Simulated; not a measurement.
# N12Ca12B4, r2SCAN: a self-consistent calculation at fixed positions

Program: an electronic-structure code (development build), plane waves with its own PAW datasets. The cell is a slab in vacuum. It was generated, and needn't be a real material.

## Input

Lengths are in Å, energies in eV and positions fractional. Keys for the starting density, mixing and convergence are left out.

```yaml
crystal:
  lattice:
    - [3.702652, 0.0, 0.0]
    - [0.334756, 7.876903, 0.0]
    - [0.0, 0.0, 23.050314]
  atoms:
    - { symbol: "N", position: [0.015541, 0.355085, 0.116935] }
    - { symbol: "N", position: [0.013192, 0.386345, 0.269881] }
    - { symbol: "N", position: [0.009446, 0.414155, 0.424698] }
    - { symbol: "N", position: [0.013476, 0.449548, 0.576977] }
    - { symbol: "N", position: [0.00925, 0.687293, 0.116776] }
    - { symbol: "N", position: [0.003504, 0.717977, 0.27118] }
    - { symbol: "N", position: [0.024587, 0.749206, 0.423061] }
    - { symbol: "N", position: [0.024477, 0.772182, 0.578033] }
    - { symbol: Ca, position: [0.496779, 0.276393, 0.03978] }
    - { symbol: Ca, position: [0.510312, 0.310759, 0.192835] }
    - { symbol: Ca, position: [0.519231, 0.340544, 0.344376] }
    - { symbol: Ca, position: [0.509809, 0.377651, 0.50082] }
    - { symbol: Ca, position: [0.505229, 0.722943, 0.037376] }
    - { symbol: Ca, position: [0.497552, 0.75725, 0.191477] }
    - { symbol: Ca, position: [0.521232, 0.789041, 0.347844] }
    - { symbol: Ca, position: [0.525699, 0.821194, 0.498935] }
    - { symbol: "N", position: [0.506934, 0.016161, 0.03891] }
    - { symbol: "N", position: [0.520025, 0.039596, 0.190963] }
    - { symbol: "N", position: [0.508315, 0.066912, 0.344333] }
    - { symbol: "N", position: [0.517503, 0.092672, 0.500542] }
    - { symbol: Ca, position: [0.000895, 0.019737, 0.115626] }
    - { symbol: Ca, position: [0.997996, 0.054528, 0.268818] }
    - { symbol: Ca, position: [0.005856, 0.084819, 0.425282] }
    - { symbol: Ca, position: [0.028866, 0.114095, 0.575448] }
    - { symbol: B, position: [0.994239, 0.523294, 0.114461] }
    - { symbol: B, position: [0.007789, 0.551831, 0.269367] }
    - { symbol: B, position: [0.023461, 0.578148, 0.425284] }
    - { symbol: B, position: [0.019072, 0.609212, 0.577737] }
kpoints:
  mp_grid: { grid: [5, 3, 1], shift: [0.5, 0.0, 0.0] }
magnetization:
  spin_polarized: false
scf:
  occupations: { method: fermi_dirac }
  lower_state_search: "off"
hamiltonian:
  pseudopotentials: { kind: paw }
  xc: r2scan
basis:
  ecutwfc: 500
```

## Result

- Free energy: -27131.7521 eV per cell, -968.9911 eV per atom (its zero depends on the PAW datasets)
- Energy extrapolated to zero smearing: -27131.6564 eV per cell
- Valence electrons: 192
- k-points at the start of the run: 8
- Spin: not polarised

Electrons near each atom are the smooth valence density's integral over a sphere (radii in Å: N 1.02, Ca 1.40, B 1.15). The spheres may overlap, only waves up to 11 Å⁻¹ are summed, and the values aren't ionic charges.

| Atom | Electrons |
|---|---|
| N 1 | 5.13 |
| N 2 | 5.17 |
| N 3 | 5.17 |
| N 4 | 5.12 |
| N 5 | 5.17 |
| N 6 | 5.15 |
| N 7 | 5.11 |
| N 8 | 5.07 |
| Ca 9 | 8.72 |
| Ca 10 | 8.70 |
| Ca 11 | 8.67 |
| Ca 12 | 8.60 |
| Ca 13 | 8.48 |
| Ca 14 | 8.61 |
| Ca 15 | 8.65 |
| Ca 16 | 8.66 |
| N 17 | 4.72 |
| N 18 | 4.83 |
| N 19 | 4.83 |
| N 20 | 4.84 |
| Ca 21 | 8.55 |
| Ca 22 | 8.54 |
| Ca 23 | 8.52 |
| Ca 24 | 8.41 |
| B 25 | 4.66 |
| B 26 | 4.69 |
| B 27 | 4.57 |
| B 28 | 4.89 |

Long-wave Fourier components of the smooth valence density, as its integral over the cell times exp(-iG·r), in electrons:

| h k l | d, Å | Re | Im |
|---|---|---|---|
| 0 0 1 | 23.050 | -32.2 | -87.0 |
| 0 0 2 | 11.525 | 25.2 | -21.7 |
| 0 1 0 | 7.877 | 12.2 | -5.26 |
| 0 0 3 | 7.683 | -14.3 | -7.34 |
| 0 1 1 | 7.454 | -3.01 | -4.50 |
| 0 1 -1 | 7.454 | 1.94 | 8.66 |
| 0 1 2 | 6.503 | 1.75 | -1.64 |
| 0 1 -2 | 6.503 | 1.72 | 0.09 |
| 0 0 4 | 5.763 | 4.50 | -24.4 |
| 0 1 3 | 5.500 | -0.35 | -0.64 |
| 0 1 -3 | 5.500 | -1.65 | 2.81 |
| 0 1 4 | 4.651 | -0.07 | -2.75 |
| 0 1 -4 | 4.651 | 2.98 | -0.56 |
| 0 0 5 | 4.610 | 3.45 | -0.56 |

This state isn't known to be the ground state.
